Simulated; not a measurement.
# Ru4S8, PBE: a self-consistent calculation at fixed positions

Program: an electronic-structure code (development build), plane waves with its own PAW datasets. The cell is a known structure type with other elements put in, then strained and with its atoms displaced. It was generated, and needn't be a real material.

## Input

Lengths are in Å, energies in eV and positions fractional. Keys for the starting density, mixing and convergence are left out.

```yaml
crystal:
  lattice:
    - [5.581694, -0.069053, 0.025013]
    - [-0.069053, 5.489358, 0.025966]
    - [0.025013, 0.025966, 5.640829]
  atoms:
    - { symbol: Ru, position: [0.97635, 0.018296, 0.044168] }
    - { symbol: Ru, position: [0.477543, 0.016448, 0.510926] }
    - { symbol: Ru, position: [0.549823, 0.484005, 0.03981] }
    - { symbol: Ru, position: [0.004022, 0.510069, 0.486805] }
    - { symbol: S, position: [0.607551, 0.603996, 0.610571] }
    - { symbol: S, position: [0.905993, 0.409007, 0.174327] }
    - { symbol: S, position: [0.143251, 0.877467, 0.377524] }
    - { symbol: S, position: [0.368074, 0.126921, 0.861769] }
    - { symbol: S, position: [0.416744, 0.363839, 0.398832] }
    - { symbol: S, position: [0.147209, 0.632212, 0.843048] }
    - { symbol: S, position: [0.886611, 0.156201, 0.573836] }
    - { symbol: S, position: [0.657652, 0.884937, 0.110856] }
kpoints:
  mp_grid: { grid: [3, 4, 3], shift: [0.0, 0.5, 0.0] }
magnetization:
  spin_polarized: false
scf:
  occupations: { method: fermi_dirac }
  lower_state_search: "off"
hamiltonian:
  pseudopotentials: { kind: paw }
  xc: pbe
basis:
  ecutwfc: 420
```

## Result

- Free energy: -30730.5475 eV per cell, -2560.8790 eV per atom (its zero depends on the PAW datasets)
- Energy extrapolated to zero smearing: -30730.5075 eV per cell
- Valence electrons: 112
- k-points at the start of the run: 18
- Spin: not polarised

Electrons near each atom are the smooth valence density's integral over a sphere (radii in Å: Ru 1.40, S 1.32). The spheres may overlap, only waves up to 11 Å⁻¹ are summed, and the values aren't ionic charges.

| Atom | Electrons |
|---|---|
| Ru 1 | 15.85 |
| Ru 2 | 16.05 |
| Ru 3 | 15.59 |
| Ru 4 | 16.40 |
| S 5 | 5.64 |
| S 6 | 6.32 |
| S 7 | 5.90 |
| S 8 | 5.61 |
| S 9 | 6.12 |
| S 10 | 5.41 |
| S 11 | 5.71 |
| S 12 | 6.06 |

Long-wave Fourier components of the smooth valence density, as its integral over the cell times exp(-iG·r), in electrons:

| h k l | d, Å | Re | Im |
|---|---|---|---|
| 0 0 1 | 5.641 | -4.33 | -7.94 |
| 1 0 0 | 5.580 | 0.41 | 3.30 |
| 0 1 0 | 5.488 | -1.14 | -4.11 |
| 1 0 1 | 3.985 | 4.55 | 2.80 |
| 1 -1 0 | 3.963 | -1.43 | -6.04 |
| 0 1 1 | 3.952 | 0.44 | 1.22 |
| 1 0 -1 | 3.949 | -3.93 | 10.6 |
| 0 1 -1 | 3.915 | 2.18 | -0.79 |
| 1 1 0 | 3.865 | 0.52 | -1.78 |
| 1 -1 -1 | 3.243 | 32.8 | 6.91 |
| 1 -1 1 | 3.242 | 32.4 | -2.45 |
| 1 1 1 | 3.208 | 29.4 | -5.25 |
| 1 1 -1 | 3.169 | 31.0 | 4.16 |
| 0 0 2 | 2.820 | 34.0 | -8.30 |

This state isn't known to be the ground state.
